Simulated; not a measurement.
# V2F4, r2SCAN: a self-consistent calculation at fixed positions

Program: an electronic-structure code (development build), plane waves with its own PAW datasets. The cell is a known structure type with other elements put in, at an estimated volume. It was generated, and needn't be a real material.

## Input

Lengths are in Å, energies in eV and positions fractional. Keys for the starting density, mixing and convergence are left out.

```yaml
crystal:
  lattice:
    - [3.09789736, 0.0, 0.0]
    - [0.0, 2.71574166, 0.0]
    - [0.0, 0.0, 8.94406003]
  atoms:
    - { symbol: V, position: [0.0, 0.5, 0.0] }
    - { symbol: V, position: [0.5, 0.0, 0.5] }
    - { symbol: F, position: [0.173, 0.0, 0.132] }
    - { symbol: F, position: [0.327, 0.5, 0.632] }
    - { symbol: F, position: [0.673, 0.5, 0.368] }
    - { symbol: F, position: [0.827, 0.0, 0.868] }
kpoints:
  mp_grid: { grid: [6, 7, 2], shift: [0.5, 0.0, 0.0] }
magnetization:
  spin_polarized: true
scf:
  occupations: { method: fermi_dirac }
hamiltonian:
  pseudopotentials: { kind: paw }
  xc: r2scan
basis:
  ecutwfc: 500
```

## Result

- Free energy: -9076.0173 eV per cell, -1512.6695 eV per atom (its zero depends on the PAW datasets)
- Energy extrapolated to zero smearing: -9075.9753 eV per cell
- Valence electrons: 54
- k-points at the start of the run: 24
- Spin: collinear
- Total spin moment of the cell: about 6.0 μB

Electrons near each atom are the smooth valence density's integral over a sphere (radii in Å: V 1.40, F 0.96). The spheres may overlap, only waves up to 11 Å⁻¹ are summed, and the values aren't ionic charges. The spin moments are the program's own, from other spheres that don't overlap.

| Atom | Electrons | Spin moment, μB |
|---|---|---|
| V 1 | 13.13 | 1.91 |
| V 2 | 13.13 | 1.91 |
| F 3 | 6.82 | 0.05 |
| F 4 | 6.82 | 0.05 |
| F 5 | 6.82 | 0.05 |
| F 6 | 6.82 | 0.05 |

Long-wave Fourier components of the smooth valence density, as its integral over the cell times exp(-iG·r), in electrons:

| h k l | d, Å | Re | Im |
|---|---|---|---|
| 0 0 2 | 4.472 | 18.2 | 0.00 |
| 1 0 1 | 2.927 | 23.2 | 0.00 |
| 1 0 -1 | 2.927 | 23.2 | 0.00 |
| 0 1 1 | 2.599 | -1.43 | 0.00 |
| 0 1 -1 | 2.599 | -1.43 | 0.00 |
| 1 0 2 | 2.547 | -17.4 | 0.00 |
| 1 0 -2 | 2.547 | 17.4 | 0.00 |
| 0 0 4 | 2.236 | -4.29 | 0.00 |
| 1 0 3 | 2.148 | 6.30 | 0.00 |
| 1 0 -3 | 2.148 | 6.30 | 0.00 |
| 1 1 0 | 2.042 | -4.29 | 0.00 |
| 1 -1 0 | 2.042 | -4.29 | 0.00 |
| 0 1 3 | 2.008 | -24.6 | 0.00 |
| 0 1 -3 | 2.008 | -24.6 | 0.00 |

This state isn't known to be the ground state.
